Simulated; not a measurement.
# Sn4Au4Y4, PBE: a self-consistent calculation at fixed positions

Program: an electronic-structure code (development build), plane waves with its own PAW datasets. The cell is a crystal's, with a point defect. It was generated, and needn't be a real material.

## Input

Lengths are in Å, energies in eV and positions fractional. Keys for the starting density, mixing and convergence are left out.

```yaml
crystal:
  lattice:
    - [6.920312, 3.997736, 0.013695]
    - [-2.307336, 3.998715, -0.005889]
    - [0.015574, -0.001824, 7.309828]
  atoms:
    - { symbol: Sn, position: [0.335267, 0.991347, 0.457957] }
    - { symbol: Au, position: [0.829977, 0.510443, 0.458179] }
    - { symbol: Sn, position: [0.170046, 0.488487, 0.989123] }
    - { symbol: Sn, position: [0.658288, 0.985872, 0.978644] }
    - { symbol: "Y", position: [0.007033, 0.023247, 0.236252] }
    - { symbol: "Y", position: [0.497624, 0.507041, 0.263434] }
    - { symbol: "Y", position: [0.008175, 0.023907, 0.752142] }
    - { symbol: "Y", position: [0.494102, 0.514971, 0.740644] }
    - { symbol: Au, position: [0.323466, 0.016756, 0.080705] }
    - { symbol: Au, position: [0.814797, 0.488233, 0.075721] }
    - { symbol: Au, position: [0.189552, 0.506068, 0.579865] }
    - { symbol: Sn, position: [0.676935, 0.001318, 0.558005] }
kpoints:
  mp_grid: { grid: [3, 4, 3], shift: [0.0, 0.5, 0.5] }
magnetization:
  spin_polarized: false
scf:
  occupations: { method: fermi_dirac }
  lower_state_search: "off"
hamiltonian:
  pseudopotentials: { kind: paw }
  xc: pbe
basis:
  ecutwfc: 420
```

## Result

- Free energy: -92096.8318 eV per cell, -7674.7360 eV per atom (its zero depends on the PAW datasets)
- Energy extrapolated to zero smearing: -92096.7910 eV per cell
- Valence electrons: 176
- k-points at the start of the run: 18
- Spin: not polarised

Electrons near each atom are the smooth valence density's integral over a sphere (radii in Å: Sn 1.40, Au 1.40, Y 1.40). The spheres may overlap, only waves up to 11 Å⁻¹ are summed, and the values aren't ionic charges.

| Atom | Electrons |
|---|---|
| Sn 1 | 12.53 |
| Au 2 | 17.94 |
| Sn 3 | 12.47 |
| Sn 4 | 12.43 |
| Y 5 | 8.94 |
| Y 6 | 8.97 |
| Y 7 | 8.87 |
| Y 8 | 8.98 |
| Au 9 | 18.09 |
| Au 10 | 18.00 |
| Au 11 | 18.00 |
| Sn 12 | 12.49 |

Long-wave Fourier components of the smooth valence density, as the integral over the cell of the density times exp(-iG·r), in electrons:

| h k l | d, Å | Re | Im |
|---|---|---|---|
| 1 0 0 | 7.992 | 1.21 | -1.93 |
| 0 0 1 | 7.310 | -0.70 | -8.80 |
| 1 0 1 | 5.403 | 2.49 | 0.12 |
| 1 0 -1 | 5.385 | -5.73 | -1.25 |
| 0 1 0 | 4.617 | -9.38 | -1.68 |
| 1 1 0 | 3.998 | -18.2 | -11.1 |
| 1 -1 0 | 3.997 | -15.0 | -4.70 |
| 2 0 0 | 3.996 | -29.4 | 6.68 |
| 0 1 -1 | 3.908 | 10.0 | -2.17 |
| 0 1 1 | 3.899 | 7.14 | -5.96 |
| 0 0 2 | 3.655 | 42.6 | -25.7 |
| 1 -1 1 | 3.513 | -26.4 | -1.24 |
| 2 0 1 | 3.511 | 23.8 | 1.26 |
| 1 1 -1 | 3.509 | 24.1 | -9.72 |

This state isn't known to be the ground state.
